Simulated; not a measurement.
# SeCs2Cl6, r2SCAN: a self-consistent calculation at fixed positions

Program: an electronic-structure code (development build), plane waves with its own PAW datasets. The cell matches entry 1010187 of the Crystallography Open Database, at 0.976 times its volume per atom.

## Input

Lengths are in Å, energies in eV and positions fractional. Keys for the starting density, mixing and convergence are left out.

```yaml
crystal:
  lattice:
    - [0.0, 5.088356, 5.088356]
    - [5.088356, 0.0, 5.088356]
    - [5.088356, 5.088356, 0.0]
  atoms:
    - { symbol: Se, position: [0.0, 0.0, 0.0] }
    - { symbol: Cs, position: [0.25, 0.25, 0.25] }
    - { symbol: Cs, position: [0.75, 0.75, 0.75] }
    - { symbol: Cl, position: [0.765, 0.235, 0.235] }
    - { symbol: Cl, position: [0.235, 0.765, 0.235] }
    - { symbol: Cl, position: [0.235, 0.765, 0.765] }
    - { symbol: Cl, position: [0.765, 0.235, 0.765] }
    - { symbol: Cl, position: [0.235, 0.235, 0.765] }
    - { symbol: Cl, position: [0.765, 0.765, 0.235] }
kpoints:
  mp_grid: { grid: [3, 3, 3], shift: [0.0, 0.0, 0.0] }
magnetization:
  spin_polarized: false
scf:
  occupations: { method: fermi_dirac }
  lower_state_search: "off"
hamiltonian:
  pseudopotentials: { kind: paw }
  xc: r2scan
basis:
  ecutwfc: 500
```

## Result

- Free energy: -23363.2916 eV per cell, -2595.9213 eV per atom (its zero depends on the PAW datasets)
- Energy extrapolated to zero smearing: -23363.2916 eV per cell
- Valence electrons: 76
- k-points at the start of the run: 4
- Spin: not polarised

Electrons near each atom are the smooth valence density's integral over a sphere (radii in Å: Se 1.40, Cs 1.40, Cl 1.28). The spheres may overlap, only waves up to 11 Å⁻¹ are summed, and the values aren't ionic charges.

| Atom | Electrons |
|---|---|
| Se 1 | 14.89 |
| Cs 2 | 6.69 |
| Cs 3 | 6.69 |
| Cl 4 | 6.21 |
| Cl 5 | 6.21 |
| Cl 6 | 6.21 |
| Cl 7 | 6.21 |
| Cl 8 | 6.21 |
| Cl 9 | 6.21 |

Long-wave Fourier components of the smooth valence density, as its integral over the cell times exp(-iG·r), in electrons:

| h k l | d, Å | Re | Im |
|---|---|---|---|
| 0 0 1 | 5.875 | 17.3 | 0.00 |
| 0 1 0 | 5.875 | 17.3 | 0.00 |
| 1 0 0 | 5.875 | 17.3 | 0.00 |
| 1 1 1 | 5.875 | 17.3 | 0.00 |
| 0 1 1 | 5.088 | 12.9 | 0.00 |
| 1 0 1 | 5.088 | 12.9 | 0.00 |
| 1 1 0 | 5.088 | 12.9 | 0.00 |
| 0 1 -1 | 3.598 | 11.4 | 0.00 |
| 1 0 -1 | 3.598 | 11.4 | 0.00 |
| 1 1 2 | 3.598 | 11.4 | 0.00 |
| 1 2 1 | 3.598 | 11.4 | 0.00 |
| 1 -1 0 | 3.598 | 11.4 | 0.00 |
| 2 1 1 | 3.598 | 11.4 | 0.00 |
| 0 1 2 | 3.068 | 10.1 | 0.00 |

This state isn't known to be the ground state.
